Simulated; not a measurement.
# Cd4N8Br8Ir, LDA: a self-consistent calculation at fixed positions

Program: an electronic-structure code (development build), plane waves with its own PAW datasets. The cell is a crystal's, with a point defect. It was generated, and needn't be a real material.

## Input

Lengths are in Å, energies in eV and positions fractional. Keys for the starting density, mixing and convergence are left out.

```yaml
crystal:
  lattice:
    - [8.824308, 8.69952, -0.163526]
    - [4.414311, -4.272927, -4.213824]
    - [-4.318854, 4.33545, -4.179733]
  atoms:
    - { symbol: Cd, position: [0.003978, 0.002583, 0.999665] }
    - { symbol: Cd, position: [0.003861, 0.500246, 0.503648] }
    - { symbol: Cd, position: [0.496923, 0.994591, 0.000641] }
    - { symbol: Cd, position: [0.500332, 0.501983, 0.49956] }
    - { symbol: "N", position: [0.12771, 0.872269, 0.127883] }
    - { symbol: "N", position: [0.125692, 0.371625, 0.624401] }
    - { symbol: "N", position: [0.626845, 0.879349, 0.12774] }
    - { symbol: "N", position: [0.617359, 0.37139, 0.626895] }
    - { symbol: "N", position: [0.376262, 0.626026, 0.365574] }
    - { symbol: "N", position: [0.380479, 0.119272, 0.874793] }
    - { symbol: "N", position: [0.872967, 0.62446, 0.374469] }
    - { symbol: "N", position: [0.873667, 0.130102, 0.877704] }
    - { symbol: Br, position: [0.110075, 0.364479, 0.127236] }
    - { symbol: Br, position: [0.117403, 0.859994, 0.629839] }
    - { symbol: Br, position: [0.616828, 0.367614, 0.132261] }
    - { symbol: Br, position: [0.615168, 0.874231, 0.634353] }
    - { symbol: Br, position: [0.377426, 0.134502, 0.371237] }
    - { symbol: Br, position: [0.37832, 0.646033, 0.86939] }
    - { symbol: Br, position: [0.88498, 0.128531, 0.362907] }
    - { symbol: Br, position: [0.884404, 0.634473, 0.866772] }
    - { symbol: Ir, position: [0.999308, 0.770223, 0.264575] }
kpoints:
  mp_grid: { grid: [2, 3, 3], shift: [0.0, 0.0, 0.5] }
magnetization:
  spin_polarized: false
scf:
  occupations: { method: fermi_dirac }
  lower_state_search: "off"
hamiltonian:
  pseudopotentials: { kind: paw }
  xc: lda
total_charge: -1
basis:
  ecutwfc: 420
```

## Result

- Free energy: -68627.9462 eV per cell, -3267.9974 eV per atom (its zero depends on the PAW datasets)
- Energy extrapolated to zero smearing: -68627.0553 eV per cell
- Valence electrons: 194
- k-points at the start of the run: 10
- Spin: not polarised

Electrons near each atom are the smooth valence density's integral over a sphere (radii in Å: Cd 1.40, N 1.02, Br 1.40, Ir 1.40). The spheres may overlap, only waves up to 11 Å⁻¹ are summed, and the values aren't ionic charges.

| Atom | Electrons |
|---|---|
| Cd 1 | 18.75 |
| Cd 2 | 18.77 |
| Cd 3 | 18.79 |
| Cd 4 | 18.75 |
| N 5 | 4.34 |
| N 6 | 4.18 |
| N 7 | 4.15 |
| N 8 | 4.17 |
| N 9 | 4.15 |
| N 10 | 4.19 |
| N 11 | 4.31 |
| N 12 | 4.15 |
| Br 13 | 5.89 |
| Br 14 | 5.89 |
| Br 15 | 5.84 |
| Br 16 | 5.84 |
| Br 17 | 5.84 |
| Br 18 | 5.86 |
| Br 19 | 5.89 |
| Br 20 | 5.87 |
| Ir 21 | 15.41 |

Long-wave Fourier components of the smooth valence density, as its integral over the cell times exp(-iG·r), in electrons:

| h k l | d, Å | Re | Im |
|---|---|---|---|
| 1 0 0 | 12.387 | 16.4 | -1.47 |
| 0 1 0 | 6.942 | 2.62 | 15.7 |
| 0 0 1 | 6.908 | -0.99 | -14.9 |
| 2 0 0 | 6.194 | 90.6 | -0.89 |
| 1 1 0 | 6.135 | 1.71 | 13.0 |
| 0 1 -1 | 6.131 | 60.4 | 0.92 |
| 1 0 1 | 6.069 | -0.90 | -14.3 |
| 1 0 -1 | 5.998 | -1.37 | 14.3 |
| 1 -1 0 | 5.980 | 0.62 | -13.7 |
| 1 1 -1 | 5.526 | -13.0 | -1.00 |
| 1 -1 1 | 5.464 | -15.0 | -1.84 |
| 2 1 0 | 4.692 | 0.50 | 13.7 |
| 2 0 1 | 4.643 | -0.76 | -11.5 |
| 2 0 -1 | 4.580 | -1.62 | 13.3 |

This state isn't known to be the ground state.
